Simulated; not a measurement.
# H2Al2Sr, a composed functional: a self-consistent calculation at fixed positions

Program: an electronic-structure code (development build), plane waves with its own PAW datasets. The cell is strained, with displaced atoms. It was generated, and needn't be a real material.

## Input

Lengths are in Å, energies in eV and positions fractional. Keys for the starting density, mixing and convergence are left out.

```yaml
crystal:
  lattice:
    - [2.188399, 3.830006, 0.005329]
    - [-2.208867, 3.841824, -0.027108]
    - [0.033843, -0.013119, 4.629928]
  atoms:
    - { symbol: H, position: [0.320024, 0.336903, 0.06762] }
    - { symbol: H, position: [0.667003, 0.665204, 0.909025] }
    - { symbol: Al, position: [0.346827, 0.306612, 0.474402] }
    - { symbol: Al, position: [0.659563, 0.661815, 0.550701] }
    - { symbol: Sr, position: [0.981588, 0.046496, 0.021915] }
kpoints:
  mp_grid: { grid: [3, 3, 2], shift: [0, 0, 0] }
magnetization:
  spin_polarized: false
scf:
  occupations: { method: fermi_dirac, width: 0.1174 }
hamiltonian:
  pseudopotentials: { kind: paw }
  xc:
    exchange: hjs_pbesol
    correlation: pbesol
    exx: { coeff: 0.168, omega: 0.194 }
basis:
  ecutwfc: 420
```

## Result

The hybrid ran on the mesh above. Its free energy and density were then corrected to a 5×5×4 mesh, by adding the change that a PBEsol run showed between the two meshes.

- Free energy: -4591.3387 eV per cell, -918.2677 eV per atom (its zero depends on the PAW datasets)
- Valence electrons: 18
- k-points at the start of the run: 10
- Spin: not polarised

Electrons near each atom are the smooth valence density's integral over a sphere (radii in Å: H 0.66, Al 1.40, Sr 1.40). The spheres may overlap, only waves up to 11 Å⁻¹ are summed, and the values aren't ionic charges.

| Atom | Electrons |
|---|---|
| H 1 | 0.63 |
| H 2 | 0.68 |
| Al 3 | 2.20 |
| Al 4 | 2.33 |
| Sr 5 | 8.06 |

Long-wave Fourier components of the smooth valence density, as its integral over the cell times exp(-iG·r), in electrons:

| h k l | d, Å | Re | Im |
|---|---|---|---|
| 0 0 1 | 4.630 | 5.20 | -0.59 |
| 1 1 0 | 3.836 | 3.85 | -1.19 |
| 0 1 0 | 3.824 | 3.84 | -1.80 |
| 1 0 0 | 3.806 | 3.87 | 0.69 |
| 0 1 -1 | 2.971 | 5.09 | -0.57 |
| 1 1 -1 | 2.962 | 3.52 | -0.08 |
| 1 0 1 | 2.954 | 3.63 | -0.27 |
| 1 1 1 | 2.946 | 4.90 | -1.38 |
| 1 0 -1 | 2.926 | 5.05 | 1.15 |
| 0 1 1 | 2.926 | 2.99 | -1.96 |
| 0 0 2 | 2.315 | 3.89 | -0.77 |
| 1 2 0 | 2.216 | 3.45 | -1.29 |
| 2 1 0 | 2.205 | 3.74 | -0.10 |
| 1 -1 0 | 2.198 | 3.47 | 1.18 |

This state isn't known to be the ground state.
